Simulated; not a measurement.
# Ca3SbO, r2SCAN: a self-consistent calculation at fixed positions

Program: an electronic-structure code (development build), plane waves with its own PAW datasets. The cell is a known structure type with other elements put in, at an estimated volume. It was generated, and needn't be a real material.

## Input

Lengths are in Å, energies in eV and positions fractional. Keys for the starting density, mixing and convergence are left out.

```yaml
crystal:
  lattice:
    - [4.854857, 0.0, 0.0]
    - [0.0, 4.854857, 0.0]
    - [0.0, 0.0, 4.854857]
  atoms:
    - { symbol: Ca, position: [0.5, 0.0, 0.0] }
    - { symbol: Ca, position: [0.0, 0.5, 0.0] }
    - { symbol: Ca, position: [0.0, 0.0, 0.5] }
    - { symbol: Sb, position: [0.5, 0.5, 0.5] }
    - { symbol: O, position: [0.0, 0.0, 0.0] }
kpoints:
  mp_grid: { grid: [4, 4, 4], shift: [0.5, 0.5, 0.5] }
magnetization:
  spin_polarized: false
scf:
  occupations: { method: fermi_dirac, width: 0.0679 }
  lower_state_search: "off"
hamiltonian:
  pseudopotentials: { kind: paw }
  xc: r2scan
basis:
  ecutwfc: 500
```

## Result

- Free energy: -12539.0885 eV per cell, -2507.8177 eV per atom (its zero depends on the PAW datasets)
- Energy extrapolated to zero smearing: -12539.0668 eV per cell
- Valence electrons: 51
- k-points at the start of the run: 4
- Spin: not polarised

Electrons near each atom are the smooth valence density's integral over a sphere (radii in Å: Ca 1.40, Sb 1.40, O 0.95). The spheres may overlap, only waves up to 11 Å⁻¹ are summed, and the values aren't ionic charges.

| Atom | Electrons |
|---|---|
| Ca 1 | 8.50 |
| Ca 2 | 8.50 |
| Ca 3 | 8.50 |
| Sb 4 | 13.17 |
| O 5 | 5.68 |

Long-wave Fourier components of the smooth valence density, as its integral over the cell times exp(-iG·r), in electrons:

| h k l | d, Å | Re | Im |
|---|---|---|---|
| 0 0 1 | 4.855 | 0.95 | 0.00 |
| 0 1 0 | 4.855 | 0.95 | 0.00 |
| 1 0 0 | 4.855 | 0.95 | 0.00 |
| 0 1 1 | 3.433 | 8.60 | 0.00 |
| 0 1 -1 | 3.433 | 8.60 | 0.00 |
| 1 0 1 | 3.433 | 8.60 | 0.00 |
| 1 0 -1 | 3.433 | 8.60 | 0.00 |
| 1 1 0 | 3.433 | 8.60 | 0.00 |
| 1 -1 0 | 3.433 | 8.60 | 0.00 |
| 1 1 1 | 2.803 | -19.7 | 0.00 |
| 1 1 -1 | 2.803 | -19.7 | 0.00 |
| 1 -1 1 | 2.803 | -19.7 | 0.00 |
| 1 -1 -1 | 2.803 | -19.7 | 0.00 |
| 0 0 2 | 2.427 | 25.0 | 0.00 |

This state isn't known to be the ground state.
